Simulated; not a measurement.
# CdGe, PBEsol: a self-consistent calculation at fixed positions

Program: an electronic-structure code (development build), plane waves with its own PAW datasets. The cell is a known structure type with other elements put in, at an estimated volume, with no exact symmetry. It was generated, and needn't be a real material.

## Input

Lengths are in Å, energies in eV and positions fractional. Keys for the starting density, mixing and convergence are left out.

```yaml
crystal:
  lattice:
    - [-0.06235289, 2.8224573, 2.85728407]
    - [2.85481884, -0.07418057, 2.86911074]
    - [2.82463435, 2.8041015, -0.04399709]
  atoms:
    - { symbol: Cd, position: [0.044448, 0.996548, 0.001616] }
    - { symbol: Ge, position: [0.236045, 0.300097, 0.249282] }
kpoints:
  mp_grid: { grid: [5, 5, 5], shift: [0.0, 0.0, 0.0] }
magnetization:
  spin_polarized: false
scf:
  occupations: { method: fermi_dirac }
  lower_state_search: "off"
hamiltonian:
  pseudopotentials: { kind: paw }
  xc: pbesol
basis:
  ecutwfc: 420
```

## Result

- Free energy: -12436.0405 eV per cell, -6218.0202 eV per atom (its zero depends on the PAW datasets)
- Energy extrapolated to zero smearing: -12436.0203 eV per cell
- Valence electrons: 34
- k-points at the start of the run: 63
- Spin: not polarised

Electrons near each atom are the smooth valence density's integral over a sphere (radii in Å: Cd 1.40, Ge 1.40). The spheres may overlap, only waves up to 11 Å⁻¹ are summed, and the values aren't ionic charges.

| Atom | Electrons |
|---|---|
| Cd 1 | 19.07 |
| Ge 2 | 13.04 |

Long-wave Fourier components of the smooth valence density, as its integral over the cell times exp(-iG·r), in electrons:

| h k l | d, Å | Re | Im |
|---|---|---|---|
| 0 1 0 | 3.357 | 11.2 | -9.38 |
| 1 0 0 | 3.339 | 14.7 | -14.1 |
| 0 0 1 | 3.310 | 14.3 | -10.3 |
| 1 1 1 | 3.243 | 15.8 | 6.06 |
| 1 1 0 | 2.885 | 3.45 | -1.21 |
| 0 1 1 | 2.870 | 4.06 | 3.02 |
| 1 0 1 | 2.849 | 3.09 | -4.57 |
| 1 -1 0 | 2.055 | 15.9 | 0.10 |
| 0 1 -1 | 2.047 | 16.5 | -2.02 |
| 1 0 -1 | 2.046 | 16.6 | -1.90 |
| 1 2 1 | 2.023 | 15.3 | -6.01 |
| 2 1 1 | 2.007 | 15.2 | -5.79 |
| 1 1 2 | 1.990 | 15.9 | -4.07 |
| 1 -1 -1 | 1.748 | 4.74 | 3.79 |

This state isn't known to be the ground state.
